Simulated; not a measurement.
# SeCs2Cl6, PBE: a self-consistent calculation at fixed positions

Program: an electronic-structure code (development build), plane waves with its own PAW datasets. The cell is a known structure type with other elements put in, at an estimated volume. It was generated, and needn't be a real material.

## Input

Lengths are in Å, energies in eV and positions fractional. Keys for the starting density, mixing and convergence are left out.

```yaml
crystal:
  lattice:
    - [0.0, 5.254614, 5.254614]
    - [5.254614, 0.0, 5.254614]
    - [5.254614, 5.254614, 0.0]
  atoms:
    - { symbol: Se, position: [0.0, 0.0, 0.0] }
    - { symbol: Cs, position: [0.25, 0.25, 0.25] }
    - { symbol: Cs, position: [0.75, 0.75, 0.75] }
    - { symbol: Cl, position: [0.755, 0.245, 0.245] }
    - { symbol: Cl, position: [0.245, 0.755, 0.245] }
    - { symbol: Cl, position: [0.245, 0.755, 0.755] }
    - { symbol: Cl, position: [0.755, 0.245, 0.755] }
    - { symbol: Cl, position: [0.245, 0.245, 0.755] }
    - { symbol: Cl, position: [0.755, 0.755, 0.245] }
kpoints:
  mp_grid: { grid: [3, 3, 3], shift: [0.0, 0.0, 0.0] }
magnetization:
  spin_polarized: false
scf:
  occupations: { method: fermi_dirac }
  lower_state_search: "off"
hamiltonian:
  pseudopotentials: { kind: paw }
  xc: pbe
basis:
  ecutwfc: 420
```

## Result

- Free energy: -23297.7470 eV per cell, -2588.6386 eV per atom (its zero depends on the PAW datasets)
- Energy extrapolated to zero smearing: -23297.7470 eV per cell
- Valence electrons: 76
- k-points at the start of the run: 4
- Spin: not polarised

Electrons near each atom are the smooth valence density's integral over a sphere (radii in Å: Se 1.40, Cs 1.40, Cl 1.28). The spheres may overlap, only waves up to 11 Å⁻¹ are summed, and the values aren't ionic charges.

| Atom | Electrons |
|---|---|
| Se 1 | 14.44 |
| Cs 2 | 6.67 |
| Cs 3 | 6.67 |
| Cl 4 | 6.11 |
| Cl 5 | 6.11 |
| Cl 6 | 6.11 |
| Cl 7 | 6.11 |
| Cl 8 | 6.11 |
| Cl 9 | 6.11 |

Long-wave Fourier components of the smooth valence density, as its integral over the cell times exp(-iG·r), in electrons:

| h k l | d, Å | Re | Im |
|---|---|---|---|
| 0 0 1 | 6.067 | 15.2 | 0.00 |
| 0 1 0 | 6.067 | 15.2 | 0.00 |
| 1 0 0 | 6.067 | 15.2 | 0.00 |
| 1 1 1 | 6.067 | 15.2 | 0.00 |
| 0 1 1 | 5.255 | 12.7 | 0.00 |
| 1 0 1 | 5.255 | 12.7 | 0.00 |
| 1 1 0 | 5.255 | 12.7 | 0.00 |
| 1 1 2 | 3.716 | 11.4 | 0.00 |
| 1 -1 0 | 3.716 | 11.4 | 0.00 |
| 0 1 -1 | 3.716 | 11.4 | 0.00 |
| 1 0 -1 | 3.716 | 11.4 | 0.00 |
| 1 2 1 | 3.716 | 11.4 | 0.00 |
| 2 1 1 | 3.716 | 11.4 | 0.00 |
| 1 -1 1 | 3.169 | 10.7 | 0.00 |

This state isn't known to be the ground state.
